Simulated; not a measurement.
# Te8Pd2Bi2, PBEsol: a self-consistent calculation at fixed positions

Program: an electronic-structure code (development build), plane waves with its own PAW datasets. The cell is a known structure type with other elements put in, at an estimated volume. It was generated, and needn't be a real material.

## Input

Lengths are in Å, energies in eV and positions fractional. Keys for the starting density, mixing and convergence are left out.

```yaml
crystal:
  lattice:
    - [5.06515804, 0.0, 0.0]
    - [2.53257902, -9.83872915, 0.0]
    - [0.0, 0.0, -7.30153284]
  atoms:
    - { symbol: Te, position: [0.188, 0.624, 0.515] }
    - { symbol: Te, position: [0.812, 0.376, 0.015] }
    - { symbol: Te, position: [0.812, 0.376, 0.485] }
    - { symbol: Te, position: [0.188, 0.624, 0.985] }
    - { symbol: Pd, position: [0.0839, 0.8322, 0.75] }
    - { symbol: Pd, position: [0.9161, 0.1678, 0.25] }
    - { symbol: Bi, position: [0.312, 0.376, 0.75] }
    - { symbol: Bi, position: [0.688, 0.624, 0.25] }
    - { symbol: Te, position: [0.591, 0.818, 0.75] }
    - { symbol: Te, position: [0.409, 0.182, 0.25] }
    - { symbol: Te, position: [0.0, 0.0, 0.0] }
    - { symbol: Te, position: [0.0, 0.0, 0.5] }
kpoints:
  mp_grid: { grid: [4, 2, 3], shift: [0.0, 0.0, 0.5] }
magnetization:
  spin_polarized: false
scf:
  occupations: { method: fermi_dirac }
  lower_state_search: "off"
hamiltonian:
  pseudopotentials: { kind: paw }
  xc: pbesol
basis:
  ecutwfc: 420
```

## Result

- Free energy: -93506.3240 eV per cell, -7792.1937 eV per atom (its zero depends on the PAW datasets)
- Energy extrapolated to zero smearing: -93506.1705 eV per cell
- Valence electrons: 194
- k-points at the start of the run: 12
- Spin: not polarised

Electrons near each atom are the smooth valence density's integral over a sphere (radii in Å: Te 1.40, Pd 1.40, Bi 1.40). The spheres may overlap, only waves up to 11 Å⁻¹ are summed, and the values aren't ionic charges.

| Atom | Electrons |
|---|---|
| Te 1 | 14.08 |
| Te 2 | 14.08 |
| Te 3 | 14.08 |
| Te 4 | 14.08 |
| Pd 5 | 17.80 |
| Pd 6 | 17.80 |
| Bi 7 | 12.72 |
| Bi 8 | 12.72 |
| Te 9 | 14.11 |
| Te 10 | 14.11 |
| Te 11 | 14.17 |
| Te 12 | 14.17 |

Long-wave Fourier components of the smooth valence density, as its integral over the cell times exp(-iG·r), in electrons:

| h k l | d, Å | Re | Im |
|---|---|---|---|
| 0 1 0 | 9.839 | -3.00 | 0.00 |
| 0 1 1 | 5.863 | -38.7 | 0.00 |
| 0 1 -1 | 5.863 | 38.7 | 0.00 |
| 0 2 0 | 4.919 | -5.71 | 0.00 |
| 1 0 0 | 4.905 | 40.8 | 0.00 |
| 1 1 0 | 4.905 | 40.8 | 0.00 |
| 0 2 1 | 4.080 | -57.5 | 0.00 |
| 0 2 -1 | 4.080 | 57.5 | 0.00 |
| 1 0 1 | 4.072 | 24.3 | 0.00 |
| 1 0 -1 | 4.072 | -24.3 | 0.00 |
| 1 1 1 | 4.072 | -24.3 | 0.00 |
| 1 1 -1 | 4.072 | 24.3 | 0.00 |
| 1 2 0 | 4.009 | 2.20 | 0.00 |
| 1 -1 0 | 4.009 | 2.19 | 0.00 |

This state isn't known to be the ground state.
